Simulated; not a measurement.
# Ir4Lu4Ge4, a composed functional: a self-consistent calculation at fixed positions

Program: an electronic-structure code (development build), plane waves with its own PAW datasets. The cell is strained, with displaced atoms. It was generated, and needn't be a real material.

## Input

Lengths are in Å, energies in eV and positions fractional. Keys for the starting density, mixing and convergence are left out.

```yaml
crystal:
  lattice:
    - [6.907144, -0.028054, -0.006821]
    - [-0.017642, 4.290831, -0.008263]
    - [-0.007702, -0.014836, 7.756869]
  atoms:
    - { symbol: Ir, position: [0.335499, 0.276631, 0.452693] }
    - { symbol: Ir, position: [0.175281, 0.761624, 0.939028] }
    - { symbol: Ir, position: [0.84109, 0.248219, 0.046544] }
    - { symbol: Ir, position: [0.649794, 0.748314, 0.542155] }
    - { symbol: Lu, position: [0.975781, 0.226913, 0.704497] }
    - { symbol: Lu, position: [0.504623, 0.749309, 0.199665] }
    - { symbol: Lu, position: [0.50128, 0.266092, 0.817533] }
    - { symbol: Lu, position: [0.011312, 0.75822, 0.305381] }
    - { symbol: Ge, position: [0.20491, 0.242201, 0.124503] }
    - { symbol: Ge, position: [0.303111, 0.73843, 0.603691] }
    - { symbol: Ge, position: [0.726732, 0.255789, 0.378408] }
    - { symbol: Ge, position: [0.781546, 0.76882, 0.882061] }
kpoints:
  mp_grid: { grid: [3, 4, 3], shift: [0.5, 0.5, 0.0] }
magnetization:
  spin_polarized: false
scf:
  occupations: { method: fermi_dirac }
  lower_state_search: "off"
hamiltonian:
  pseudopotentials: { kind: paw }
  xc: { exchange: slater, correlation: lda }
basis:
  ecutwfc: 420
```

## Result

- Free energy: -121498.0079 eV per cell, -10124.8340 eV per atom (its zero depends on the PAW datasets)
- Energy extrapolated to zero smearing: -121497.9334 eV per cell
- Valence electrons: 224
- k-points at the start of the run: 18
- Spin: not polarised

Electrons near each atom are the smooth valence density's integral over a sphere (radii in Å: Ir 1.40, Lu 1.40, Ge 1.40). The spheres may overlap, only waves up to 11 Å⁻¹ are summed, and the values aren't ionic charges.

| Atom | Electrons |
|---|---|
| Ir 1 | 16.04 |
| Ir 2 | 15.93 |
| Ir 3 | 16.05 |
| Ir 4 | 16.05 |
| Lu 5 | 22.93 |
| Lu 6 | 22.93 |
| Lu 7 | 22.90 |
| Lu 8 | 22.89 |
| Ge 9 | 13.22 |
| Ge 10 | 13.43 |
| Ge 11 | 13.19 |
| Ge 12 | 13.25 |

Long-wave Fourier components of the smooth valence density, as its integral over the cell times exp(-iG·r), in electrons:

| h k l | d, Å | Re | Im |
|---|---|---|---|
| 0 0 1 | 7.757 | 0.85 | -1.10 |
| 1 0 0 | 6.907 | -1.91 | 1.95 |
| 1 0 -1 | 5.163 | 11.4 | 1.88 |
| 1 0 1 | 5.153 | 4.29 | 0.30 |
| 0 1 0 | 4.291 | 1.30 | 0.34 |
| 0 0 2 | 3.878 | -15.9 | 7.88 |
| 0 1 -1 | 3.761 | -25.3 | -5.43 |
| 0 1 1 | 3.748 | 31.9 | -3.04 |
| 1 -1 0 | 3.658 | 3.31 | 7.06 |
| 1 1 0 | 3.631 | 12.6 | -2.32 |
| 2 0 0 | 3.454 | 16.1 | 3.78 |
| 1 0 -2 | 3.385 | 10.3 | -2.87 |
| 1 0 2 | 3.379 | -20.0 | -2.50 |
| 1 -1 1 | 3.312 | -6.74 | -2.58 |

This state isn't known to be the ground state.
